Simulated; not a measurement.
# SH2, PBE: a self-consistent calculation at fixed positions

Program: an electronic-structure code (development build), plane waves with its own PAW datasets. The cell is a known structure type with other elements put in, at an estimated volume. It was generated, and needn't be a real material.

## Input

Lengths are in Å, energies in eV and positions fractional. Keys for the starting density, mixing and convergence are left out.

```yaml
crystal:
  lattice:
    - [0.0, 2.863888, 2.863888]
    - [2.863888, 0.0, 2.863888]
    - [2.863888, 2.863888, 0.0]
  atoms:
    - { symbol: S, position: [0.0, 0.0, 0.0] }
    - { symbol: H, position: [0.25, 0.25, 0.25] }
    - { symbol: H, position: [0.75, 0.75, 0.75] }
kpoints:
  mp_grid: { grid: [5, 5, 5], shift: [0.0, 0.0, 0.0] }
magnetization:
  spin_polarized: false
scf:
  occupations: { method: gaussian, width: 0.0374 }
  lower_state_search: "off"
hamiltonian:
  pseudopotentials: { kind: paw }
  xc: pbe
basis:
  ecutwfc: 420
```

## Result

- Free energy: -929.3756 eV per cell, -309.7919 eV per atom (its zero depends on the PAW datasets)
- Energy extrapolated to zero smearing: -929.3744 eV per cell
- Valence electrons: 8
- k-points at the start of the run: 10
- Spin: not polarised

Electrons near each atom are the smooth valence density's integral over a sphere (radii in Å: S 1.32, H 0.66). The spheres may overlap, only waves up to 11 Å⁻¹ are summed, and the values aren't ionic charges.

| Atom | Electrons |
|---|---|
| S 1 | 4.79 |
| H 2 | 0.38 |
| H 3 | 0.38 |

Long-wave Fourier components of the smooth valence density, as its integral over the cell times exp(-iG·r), in electrons:

| h k l | d, Å | Re | Im |
|---|---|---|---|
| 0 0 1 | 3.307 | 2.90 | 0.00 |
| 0 1 0 | 3.307 | 2.90 | 0.00 |
| 1 0 0 | 3.307 | 2.90 | 0.00 |
| 1 1 1 | 3.307 | 2.90 | 0.00 |
| 0 1 1 | 2.864 | 1.30 | 0.00 |
| 1 0 1 | 2.864 | 1.30 | 0.00 |
| 1 1 0 | 2.864 | 1.30 | 0.00 |
| 1 2 1 | 2.025 | 1.38 | 0.00 |
| 2 1 1 | 2.025 | 1.38 | 0.00 |
| 0 1 -1 | 2.025 | 1.38 | 0.00 |
| 1 0 -1 | 2.025 | 1.38 | 0.00 |
| 1 1 2 | 2.025 | 1.38 | 0.00 |
| 1 -1 0 | 2.025 | 1.38 | 0.00 |
| 0 1 2 | 1.727 | 0.31 | 0.00 |

This state isn't known to be the ground state.
